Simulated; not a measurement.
# Au2Se7AlCu2, PBE: a self-consistent calculation at fixed positions

Program: an electronic-structure code (development build), plane waves with its own PAW datasets. The cell is a crystal's, with a point defect. It was generated, and needn't be a real material.

## Input

Lengths are in Å, energies in eV and positions fractional. Keys for the starting density, mixing and convergence are left out.

```yaml
crystal:
  lattice:
    - [4.329633, 0.008923, -0.094]
    - [0.01539, 7.520043, -0.087389]
    - [-0.647719, -0.095851, 7.740547]
  atoms:
    - { symbol: Au, position: [0.53975, 0.003147, 0.013443] }
    - { symbol: Au, position: [0.526135, 0.477573, 0.99644] }
    - { symbol: Se, position: [0.055595, 0.277255, 0.634707] }
    - { symbol: Se, position: [0.9417, 0.778027, 0.335747] }
    - { symbol: Al, position: [0.469801, 0.98981, 0.712458] }
    - { symbol: Se, position: [0.567944, 0.516669, 0.319801] }
    - { symbol: Se, position: [0.600788, 0.011079, 0.316375] }
    - { symbol: Se, position: [0.394768, 0.493755, 0.708972] }
    - { symbol: Cu, position: [0.991948, 0.223184, 0.354357] }
    - { symbol: Cu, position: [0.038069, 0.739413, 0.670928] }
    - { symbol: Se, position: [0.175993, 0.226727, 0.06533] }
    - { symbol: Se, position: [0.826257, 0.7429, 0.930761] }
kpoints:
  mp_grid: { grid: [4, 3, 3], shift: [0.0, 0.5, 0.5] }
magnetization:
  spin_polarized: false
scf:
  occupations: { method: fermi_dirac }
  lower_state_search: "off"
hamiltonian:
  pseudopotentials: { kind: paw }
  xc: pbe
basis:
  ecutwfc: 420
```

## Result

- Free energy: -78367.9263 eV per cell, -6530.6605 eV per atom (its zero depends on the PAW datasets)
- Energy extrapolated to zero smearing: -78367.8633 eV per cell
- Valence electrons: 191
- k-points at the start of the run: 19
- Spin: not polarised

Electrons near each atom are the smooth valence density's integral over a sphere (radii in Å: Au 1.40, Se 1.40, Al 1.40, Cu 1.40). The spheres may overlap, only waves up to 11 Å⁻¹ are summed, and the values aren't ionic charges.

| Atom | Electrons |
|---|---|
| Au 1 | 18.25 |
| Au 2 | 18.12 |
| Se 3 | 15.25 |
| Se 4 | 14.99 |
| Al 5 | 1.99 |
| Se 6 | 14.90 |
| Se 7 | 15.32 |
| Se 8 | 15.43 |
| Cu 9 | 18.73 |
| Cu 10 | 18.54 |
| Se 11 | 15.16 |
| Se 12 | 15.22 |

Long-wave Fourier components of the smooth valence density, as its integral over the cell times exp(-iG·r), in electrons:

| h k l | d, Å | Re | Im |
|---|---|---|---|
| 0 0 1 | 7.723 | 8.23 | -11.3 |
| 0 1 0 | 7.518 | -9.00 | -2.41 |
| 0 1 -1 | 5.452 | 21.1 | 23.4 |
| 0 1 1 | 5.324 | -13.2 | -20.2 |
| 1 0 0 | 4.307 | 6.01 | 7.85 |
| 1 0 -1 | 3.942 | -57.7 | -5.58 |
| 0 0 2 | 3.861 | -3.90 | 11.6 |
| 0 2 0 | 3.759 | -13.6 | -3.51 |
| 1 1 0 | 3.740 | -13.1 | 12.2 |
| 1 -1 0 | 3.734 | 37.6 | 8.61 |
| 1 0 1 | 3.604 | -14.6 | 13.6 |
| 1 1 -1 | 3.511 | -1.47 | -2.97 |
| 1 -1 -1 | 3.471 | 4.95 | -10.0 |
| 0 1 -2 | 3.469 | 21.2 | -18.9 |

This state isn't known to be the ground state.
